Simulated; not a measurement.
# Hf2Pd, PBE with spin-orbit coupling: a self-consistent calculation at fixed positions

Program: an electronic-structure code (development build), plane waves with its own PAW datasets. The cell is a known structure type with other elements put in, at an estimated volume. It was generated, and needn't be a real material.

## Input

Lengths are in Å, energies in eV and positions fractional. Keys for the starting density, mixing and convergence are left out.

```yaml
crystal:
  lattice:
    - [0.0, 3.183951, 0.0]
    - [3.183951, 0.0, 0.0]
    - [1.591975, 1.591975, -5.718527]
  atoms:
    - { symbol: Hf, position: [0.34, 0.34, 0.32] }
    - { symbol: Hf, position: [0.66, 0.66, 0.68] }
    - { symbol: Pd, position: [0.0, 0.0, 0.0] }
kpoints:
  mp_grid: { grid: [6, 6, 3], shift: [0.5, 0.5, 0.5] }
magnetization:
  noncollinear: true
  spin_orbit: true
scf:
  occupations: { method: fermi_dirac, width: 0.0175 }
hamiltonian:
  pseudopotentials: { kind: paw_fr }
  xc: pbe
basis:
  ecutwfc: 420
```

## Result

- Free energy: -38456.3944 eV per cell, -12818.7981 eV per atom (its zero depends on the PAW datasets)
- Energy extrapolated to zero smearing: -38456.3932 eV per cell
- Valence electrons: 70
- k-points at the start of the run: 33
- Spin: spinor wavefunctions, with every site's spin moment under 0.01 μB

Electrons near each atom are the smooth valence density's integral over a sphere (radii in Å: Hf 1.40, Pd 1.40). The spheres may overlap, only waves up to 11 Å⁻¹ are summed, and the values aren't ionic charges.

| Atom | Electrons |
|---|---|
| Hf 1 | 24.03 |
| Hf 2 | 24.03 |
| Pd 3 | 17.39 |

Long-wave Fourier components of the smooth valence density, as its integral over the cell times exp(-iG·r), in electrons:

| h k l | d, Å | Re | Im |
|---|---|---|---|
| 0 0 1 | 5.718 | -3.73 | 0.00 |
| 0 1 0 | 3.067 | -6.99 | 0.00 |
| 0 1 1 | 3.067 | -7.00 | 0.00 |
| 1 0 0 | 3.067 | -6.99 | 0.00 |
| 1 0 1 | 3.067 | -7.00 | 0.00 |
| 0 0 2 | 2.859 | -10.1 | 0.00 |
| 0 1 2 | 2.444 | 39.0 | 0.00 |
| 0 1 -1 | 2.444 | 39.0 | 0.00 |
| 1 0 2 | 2.444 | 39.0 | 0.00 |
| 1 0 -1 | 2.444 | 39.0 | 0.00 |
| 1 1 1 | 2.251 | 36.2 | 0.00 |
| 1 -1 0 | 2.251 | 36.2 | 0.00 |
| 1 1 0 | 2.095 | -2.94 | 0.00 |
| 1 1 2 | 2.095 | -2.95 | 0.00 |

This state isn't known to be the ground state.
